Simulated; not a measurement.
# Sn2Sc2Pd4, r2SCAN: a self-consistent calculation at fixed positions

Program: an electronic-structure code (development build), plane waves with its own PAW datasets. The cell is strained, with displaced atoms. It was generated, and needn't be a real material.

## Input

Lengths are in Å, energies in eV and positions fractional. Keys for the starting density, mixing and convergence are left out.

```yaml
crystal:
  lattice:
    - [-3.172744, 6.611138, 3.143741]
    - [3.259043, -0.020184, 3.270409]
    - [3.233127, 3.332894, 0.005732]
  atoms:
    - { symbol: Sn, position: [0.237816, 0.778139, 0.407847] }
    - { symbol: Sn, position: [0.762315, 0.286594, 0.425155] }
    - { symbol: Sc, position: [0.004742, 0.970236, 0.040405] }
    - { symbol: Sc, position: [0.566948, 0.49334, 0.905345] }
    - { symbol: Pd, position: [0.129506, 0.424213, 0.18715] }
    - { symbol: Pd, position: [0.612577, 0.82095, 0.300838] }
    - { symbol: Pd, position: [0.4239, 0.046506, 0.773307] }
    - { symbol: Pd, position: [0.877184, 0.513754, 0.736883] }
kpoints:
  mp_grid: { grid: [3, 5, 5], shift: [0.0, 0.5, 0.0] }
magnetization:
  spin_polarized: false
scf:
  occupations: { method: gaussian, width: 0.1 }
  lower_state_search: "off"
hamiltonian:
  pseudopotentials: { kind: paw }
  xc: r2scan
basis:
  ecutwfc: 500
```

## Result

- Free energy: -44305.6580 eV per cell, -5538.2072 eV per atom (its zero depends on the PAW datasets)
- Energy extrapolated to zero smearing: -44305.6523 eV per cell
- Valence electrons: 122
- k-points at the start of the run: 38
- Spin: not polarised

Electrons near each atom are the smooth valence density's integral over a sphere (radii in Å: Sn 1.40, Sc 1.40, Pd 1.40). The spheres may overlap, only waves up to 11 Å⁻¹ are summed, and the values aren't ionic charges.

| Atom | Electrons |
|---|---|
| Sn 1 | 12.48 |
| Sn 2 | 12.65 |
| Sc 3 | 9.70 |
| Sc 4 | 9.99 |
| Pd 5 | 17.49 |
| Pd 6 | 17.56 |
| Pd 7 | 17.53 |
| Pd 8 | 17.74 |

Long-wave Fourier components of the smooth valence density, as the integral over the cell of the density times exp(-iG·r), in electrons:

| h k l | d, Å | Re | Im |
|---|---|---|---|
| 1 0 0 | 7.419 | -1.32 | 6.38 |
| 1 0 1 | 4.005 | -2.21 | -14.5 |
| 0 1 0 | 3.950 | -7.59 | 4.59 |
| 0 1 1 | 3.923 | 8.25 | -6.58 |
| 1 -1 0 | 3.808 | -24.0 | -2.41 |
| 1 1 1 | 3.777 | 4.45 | -1.40 |
| 0 0 1 | 3.766 | -1.51 | -5.82 |
| 2 0 0 | 3.709 | 2.81 | -8.27 |
| 2 0 1 | 3.324 | -17.9 | 10.8 |
| 1 1 0 | 3.235 | -14.9 | -16.0 |
| 1 -1 -1 | 3.224 | -16.7 | 5.94 |
| 2 -1 0 | 3.012 | 0.75 | 5.84 |
| 2 1 1 | 2.994 | 3.71 | 8.05 |
| 1 0 -1 | 2.948 | 9.51 | 0.83 |

This state isn't known to be the ground state.
